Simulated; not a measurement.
# Mn2Al2Re2, a composed functional: a self-consistent calculation at fixed positions

Program: an electronic-structure code (development build), plane waves with its own PAW datasets. The cell is a known structure type with other elements put in, then strained and with its atoms displaced. It was generated, and needn't be a real material.

## Input

Lengths are in Å, energies in eV and positions fractional. Keys for the starting density, mixing and convergence are left out.

```yaml
crystal:
  lattice:
    - [3.740332, -0.029107, -0.01123]
    - [-0.029107, 3.7588, -0.016823]
    - [-0.017022, -0.025501, 5.738535]
  atoms:
    - { symbol: Mn, position: [0.000461, 0.995217, 0.00518] }
    - { symbol: Mn, position: [0.49536, 0.509632, 0.997447] }
    - { symbol: Al, position: [0.507084, 0.996804, 0.729799] }
    - { symbol: Al, position: [0.015346, 0.494031, 0.274438] }
    - { symbol: Re, position: [0.505254, 4.5e-05, 0.276068] }
    - { symbol: Re, position: [0.998495, 0.492343, 0.718993] }
kpoints:
  mp_grid: { grid: [5, 5, 3], shift: [0.5, 0.0, 0.5] }
magnetization:
  spin_polarized: false
scf:
  occupations: { method: gaussian, width: 0.0222 }
  lower_state_search: "off"
hamiltonian:
  pseudopotentials: { kind: paw }
  xc:
    exchange: { pbe: { weight: 1.0, kappa: 1.071, mu: 0.1974 } }
    correlation: { pbe: { weight: 1.0, beta: 0.0351 } }
basis:
  ecutwfc: 420
```

## Result

- Free energy: -30607.4468 eV per cell, -5101.2411 eV per atom (its zero depends on the PAW datasets)
- Energy extrapolated to zero smearing: -30607.4461 eV per cell
- Valence electrons: 66
- k-points at the start of the run: 38
- Spin: not polarised

Electrons near each atom are the smooth valence density's integral over a sphere (radii in Å: Mn 1.40, Al 1.40, Re 1.40). The spheres may overlap, only waves up to 11 Å⁻¹ are summed, and the values aren't ionic charges.

| Atom | Electrons |
|---|---|
| Mn 1 | 15.59 |
| Mn 2 | 15.59 |
| Al 3 | 2.85 |
| Al 4 | 2.87 |
| Re 5 | 13.90 |
| Re 6 | 13.87 |

Long-wave Fourier components of the smooth valence density, as its integral over the cell times exp(-iG·r), in electrons:

| h k l | d, Å | Re | Im |
|---|---|---|---|
| 0 0 1 | 5.738 | 21.9 | -0.28 |
| 0 1 0 | 3.758 | 0.02 | 0.56 |
| 0 1 -1 | 3.157 | -0.07 | 17.3 |
| 1 0 -1 | 3.142 | -0.39 | -15.6 |
| 0 1 1 | 3.131 | 0.67 | -15.1 |
| 1 0 1 | 3.125 | -0.19 | 14.7 |
| 0 0 2 | 2.869 | 4.69 | -0.78 |
| 1 -1 0 | 2.672 | 4.44 | 1.15 |
| 1 1 0 | 2.631 | 4.64 | -0.19 |
| 1 -1 1 | 2.424 | 20.0 | 0.32 |
| 1 -1 -1 | 2.420 | 20.1 | 0.56 |
| 1 1 -1 | 2.401 | 19.4 | 0.11 |
| 1 1 1 | 2.382 | 20.3 | -0.11 |
| 0 1 -2 | 2.291 | -0.03 | -1.99 |

This state isn't known to be the ground state.
